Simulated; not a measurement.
# F8Rb2As2, r2SCAN: a self-consistent calculation at fixed positions

Program: an electronic-structure code (development build), plane waves with its own PAW datasets. The cell is a known structure type with other elements put in, then strained and with its atoms displaced. It was generated, and needn't be a real material.

## Input

Lengths are in Å, energies in eV and positions fractional. Keys for the starting density, mixing and convergence are left out.

```yaml
crystal:
  lattice:
    - [6.663991, -0.025191, -0.061754]
    - [-0.018606, 4.77473, 0.035196]
    - [-3.27638, 0.069017, 7.842271]
  atoms:
    - { symbol: F, position: [0.524252, 0.94818, 0.68608] }
    - { symbol: F, position: [0.460622, 0.44083, 0.308] }
    - { symbol: Rb, position: [0.114463, 0.8046, 0.786896] }
    - { symbol: Rb, position: [0.895449, 0.290126, 0.210295] }
    - { symbol: F, position: [0.51127, 0.367308, 0.880394] }
    - { symbol: F, position: [0.50539, 0.864894, 0.126351] }
    - { symbol: As, position: [0.548126, 0.290269, 0.710992] }
    - { symbol: As, position: [0.478119, 0.775945, 0.315142] }
    - { symbol: F, position: [0.837577, 0.333828, 0.831566] }
    - { symbol: F, position: [0.162813, 0.818662, 0.164236] }
    - { symbol: F, position: [0.243693, 0.257343, 0.587536] }
    - { symbol: F, position: [0.75426, 0.794734, 0.425365] }
kpoints:
  mp_grid: { grid: [3, 4, 3], shift: [0.5, 0.5, 0.5] }
magnetization:
  spin_polarized: false
scf:
  occupations: { method: fermi_dirac }
  lower_state_search: "off"
hamiltonian:
  pseudopotentials: { kind: paw }
  xc: r2scan
basis:
  ecutwfc: 500
```

## Result

- Free energy: -22768.1125 eV per cell, -1897.3427 eV per atom (its zero depends on the PAW datasets)
- Energy extrapolated to zero smearing: -22768.1125 eV per cell
- Valence electrons: 104
- k-points at the start of the run: 18
- Spin: not polarised

Electrons near each atom are the smooth valence density's integral over a sphere (radii in Å: F 0.96, Rb 1.40, As 1.40). The spheres may overlap, only waves up to 11 Å⁻¹ are summed, and the values aren't ionic charges.

| Atom | Electrons |
|---|---|
| F 1 | 6.86 |
| F 2 | 6.90 |
| Rb 3 | 7.43 |
| Rb 4 | 7.43 |
| F 5 | 6.91 |
| F 6 | 6.81 |
| As 7 | 16.62 |
| As 8 | 16.42 |
| F 9 | 6.79 |
| F 10 | 6.73 |
| F 11 | 6.76 |
| F 12 | 6.84 |

Long-wave Fourier components of the smooth valence density, as its integral over the cell times exp(-iG·r), in electrons:

| h k l | d, Å | Re | Im |
|---|---|---|---|
| 0 0 1 | 7.811 | -5.66 | 0.99 |
| 1 0 -1 | 6.134 | 12.2 | 0.30 |
| 1 0 0 | 6.125 | -33.3 | 1.64 |
| 0 1 0 | 4.774 | 0.50 | -0.07 |
| 1 0 -2 | 4.107 | 27.1 | 2.53 |
| 0 1 1 | 4.100 | 26.9 | -4.13 |
| 1 0 1 | 4.099 | 4.70 | -0.05 |
| 0 1 -1 | 4.048 | -30.5 | 0.82 |
| 0 0 2 | 3.905 | -35.2 | 1.48 |
| 1 -1 -1 | 3.791 | -42.9 | -5.03 |
| 1 -1 0 | 3.768 | -7.05 | -3.25 |
| 1 1 0 | 3.763 | 8.60 | -4.67 |
| 1 1 -1 | 3.744 | 38.0 | -4.42 |
| 2 0 -1 | 3.332 | -7.35 | 0.92 |

This state isn't known to be the ground state.
